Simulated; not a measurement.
# Os2Si2La, PBE0: a self-consistent calculation at fixed positions

Program: an electronic-structure code (development build), plane waves with its own PAW datasets. The cell is strained, with displaced atoms. It was generated, and needn't be a real material.

## Input

Lengths are in Å, energies in eV and positions fractional. Keys for the starting density, mixing and convergence are left out.

```yaml
crystal:
  lattice:
    - [-0.012669, 4.224546, -0.004351]
    - [4.208269, -0.012669, 0.008539]
    - [2.087571, 2.11115, -5.045359]
  atoms:
    - { symbol: Os, position: [0.739664, 0.226387, 0.472359], spin: 2.0 }
    - { symbol: Os, position: [0.212442, 0.684124, 0.549653], spin: 2.0 }
    - { symbol: Si, position: [0.37601, 0.393979, 0.230649] }
    - { symbol: Si, position: [0.595651, 0.664404, 0.721649] }
    - { symbol: La, position: [0.048977, 0.972719, 0.992633] }
kpoints:
  mp_grid: { grid: [3, 3, 2], shift: [0, 0, 0] }
magnetization:
  spin_polarized: true
scf:
  occupations: { method: fermi_dirac }
hamiltonian:
  pseudopotentials: { kind: paw }
  xc: pbe0
basis:
  ecutwfc: 420
```

## Result

The hybrid ran on the mesh above. Its free energy and density were then corrected to a 5×5×4 mesh, by adding the change that a PBE run showed between the two meshes.

- Free energy: -30294.9306 eV per cell, -6058.9861 eV per atom (its zero depends on the PAW datasets)
- Valence electrons: 51
- k-points at the start of the run: 10
- Spin: collinear
- Total spin moment of the cell: about -0.1 μB

Electrons near each atom are the smooth valence density's integral over a sphere (radii in Å: Os 1.40, Si 1.40, La 1.40). The spheres may overlap, only waves up to 11 Å⁻¹ are summed, and the values aren't ionic charges. The spin moments are the program's own, from other spheres that don't overlap.

| Atom | Electrons | Spin moment, μB |
|---|---|---|
| Os 1 | 15.08 | -0.03 |
| Os 2 | 15.11 | -0.01 |
| Si 3 | 3.74 | 0.00 |
| Si 4 | 4.40 | 0.00 |
| La 5 | 8.26 | -0.01 |

Long-wave Fourier components of the smooth valence density, as its integral over the cell times exp(-iG·r), in electrons:

| h k l | d, Å | Re | Im |
|---|---|---|---|
| 0 0 1 | 5.047 | -18.0 | 2.11 |
| 1 0 1 | 3.900 | 7.00 | -1.79 |
| 1 0 0 | 3.894 | 4.59 | -1.74 |
| 0 1 0 | 3.890 | 0.33 | 0.63 |
| 0 1 1 | 3.879 | 0.38 | 0.80 |
| 1 -1 0 | 2.990 | -12.5 | 1.23 |
| 1 1 1 | 2.973 | -10.8 | -6.72 |
| 1 0 2 | 2.635 | -2.06 | -0.29 |
| 0 1 -1 | 2.633 | 9.43 | 2.04 |
| 1 0 -1 | 2.629 | -1.09 | -2.19 |
| 0 1 2 | 2.623 | 9.24 | 1.68 |
| 1 -1 1 | 2.578 | 16.7 | -4.27 |
| 1 -1 -1 | 2.568 | 17.4 | -2.36 |
| 1 1 0 | 2.563 | 16.3 | 5.78 |

This state isn't known to be the ground state.
